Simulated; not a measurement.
# FY, a composed functional: a self-consistent calculation at fixed positions

Program: an electronic-structure code (development build), plane waves with its own PAW datasets. The system is an isolated atom, molecule or cluster in a periodic box.

## Input

Lengths are in Å, energies in eV and positions fractional. Keys for the starting density, mixing and convergence are left out.

```yaml
crystal:
  lattice:
    - [10.335784, 0.0, 0.0]
    - [0.0, 10.335784, 0.0]
    - [0.0, 0.0, 10.335784]
  atoms:
    - { symbol: F, position: [0.5, 0.5, 0.402908397], spin: 1.0 }
    - { symbol: "Y", position: [0.5, 0.5, 0.597091603], spin: 1.0 }
kpoints:
  mp_grid: { grid: [1, 1, 1], shift: [0, 0, 0] }
magnetization:
  spin_polarized: true
scf:
  occupations: { method: gaussian, width: 0.1323 }
hamiltonian:
  pseudopotentials: { kind: paw }
  xc:
    exchange: pbe
    correlation: pbe
    exx: { coeff: 0.307, omega: 0.166 }
basis:
  ecutwfc: 420
```

## Result

- Free energy: -4658.8916 eV per cell, -2329.4458 eV per atom (its zero depends on the PAW datasets)
- Valence electrons: 18
- Spin: collinear, with every site's spin moment under 0.01 μB

Electrons near each atom are the smooth valence density's integral over a sphere (radii in Å: F 0.96, Y 1.40). The spheres may overlap, only waves up to 11 Å⁻¹ are summed, and the values aren't ionic charges.

| Atom | Electrons |
|---|---|
| F 1 | 6.73 |
| Y 2 | 8.73 |

Long-wave Fourier components of the smooth valence density, as its integral over the cell times exp(-iG·r), in electrons:

| h k l | d, Å | Re | Im |
|---|---|---|---|
| 0 0 1 | 10.336 | -13.8 | 1.56 |
| 0 1 0 | 10.336 | -16.9 | 0.00 |
| 1 0 0 | 10.336 | -16.9 | 0.00 |
| 0 1 1 | 7.309 | 13.1 | -1.17 |
| 0 1 -1 | 7.309 | 13.1 | 1.17 |
| 1 0 1 | 7.309 | 13.1 | -1.17 |
| 1 0 -1 | 7.309 | 13.1 | 1.17 |
| 1 1 0 | 7.309 | 16.0 | 0.00 |
| 1 -1 0 | 7.309 | 16.0 | 0.00 |
| 1 1 1 | 5.967 | -12.4 | 0.87 |
| 1 1 -1 | 5.967 | -12.4 | -0.87 |
| 1 -1 1 | 5.967 | -12.4 | 0.87 |
| 1 -1 -1 | 5.967 | -12.4 | -0.87 |
| 0 0 2 | 5.168 | 4.90 | -1.22 |

This state isn't known to be the ground state.
